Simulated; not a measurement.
# Cd2Ge2Li4S8, LDA: a self-consistent calculation at fixed positions

Program: an electronic-structure code (development build), plane waves with its own PAW datasets. The cell matches entry 4302973 of the Crystallography Open Database, at 0.973 times its volume per atom.

## Input

Lengths are in Å, energies in eV and positions fractional. Keys for the starting density, mixing and convergence are left out.

```yaml
crystal:
  lattice:
    - [7.66726, 0.0, 0.0]
    - [0.0, 6.787706, 0.0]
    - [0.0, 0.0, 6.311066]
  atoms:
    - { symbol: Cd, position: [0.0, 0.85255, 0.37172] }
    - { symbol: Cd, position: [0.5, 0.14745, 0.87172] }
    - { symbol: Ge, position: [0.5, 0.82613, 0.37507] }
    - { symbol: Ge, position: [0.0, 0.17387, 0.87507] }
    - { symbol: Li, position: [0.7546, 0.6689, 0.877] }
    - { symbol: Li, position: [0.7454, 0.3311, 0.377] }
    - { symbol: Li, position: [0.2454, 0.6689, 0.877] }
    - { symbol: Li, position: [0.2546, 0.3311, 0.377] }
    - { symbol: S, position: [0.0, 0.86589, 0.77174] }
    - { symbol: S, position: [0.5, 0.13411, 0.27174] }
    - { symbol: S, position: [0.72929, 0.66872, 0.25376] }
    - { symbol: S, position: [0.77071, 0.33128, 0.75376] }
    - { symbol: S, position: [0.27071, 0.66872, 0.25376] }
    - { symbol: S, position: [0.22929, 0.33128, 0.75376] }
    - { symbol: S, position: [0.5, 0.80719, 0.72108] }
    - { symbol: S, position: [0.0, 0.19281, 0.22108] }
kpoints:
  mp_grid: { grid: [3, 3, 3], shift: [0.5, 0.5, 0.0] }
magnetization:
  spin_polarized: false
scf:
  occupations: { method: fermi_dirac }
  lower_state_search: "off"
hamiltonian:
  pseudopotentials: { kind: paw }
  xc: lda
basis:
  ecutwfc: 420
```

## Result

- Free energy: -32443.8399 eV per cell, -2027.7400 eV per atom (its zero depends on the PAW datasets)
- Energy extrapolated to zero smearing: -32443.8399 eV per cell
- Valence electrons: 128
- k-points at the start of the run: 8
- Spin: not polarised

Electrons near each atom are the smooth valence density's integral over a sphere (radii in Å: Cd 1.40, Ge 1.40, Li 1.40, S 1.32). The spheres may overlap, only waves up to 11 Å⁻¹ are summed, and the values aren't ionic charges.

| Atom | Electrons |
|---|---|
| Cd 1 | 18.80 |
| Cd 2 | 18.80 |
| Ge 3 | 13.51 |
| Ge 4 | 13.51 |
| Li 5 | 2.96 |
| Li 6 | 2.96 |
| Li 7 | 2.96 |
| Li 8 | 2.96 |
| S 9 | 5.41 |
| S 10 | 5.41 |
| S 11 | 5.40 |
| S 12 | 5.40 |
| S 13 | 5.40 |
| S 14 | 5.40 |
| S 15 | 5.42 |
| S 16 | 5.42 |

Long-wave Fourier components of the smooth valence density, as its integral over the cell times exp(-iG·r), in electrons:

| h k l | d, Å | Re | Im |
|---|---|---|---|
| 0 1 0 | 6.788 | 28.9 | 0.00 |
| 1 1 0 | 5.082 | 0.00 | 2.61 |
| 1 -1 0 | 5.082 | 0.00 | -2.61 |
| 1 0 1 | 4.873 | -3.67 | -5.16 |
| 1 0 -1 | 4.873 | -3.67 | 5.16 |
| 0 1 1 | 4.622 | 28.6 | -28.0 |
| 0 1 -1 | 4.622 | -28.6 | -28.0 |
| 1 1 1 | 3.958 | -4.76 | -5.12 |
| 1 1 -1 | 3.958 | -4.76 | 5.12 |
| 1 -1 1 | 3.958 | -4.76 | -5.12 |
| 1 -1 -1 | 3.958 | -4.76 | 5.12 |
| 2 0 0 | 3.834 | 44.0 | 0.00 |
| 0 2 0 | 3.394 | -36.2 | 0.00 |
| 2 1 0 | 3.338 | 42.6 | 0.00 |

This state isn't known to be the ground state.
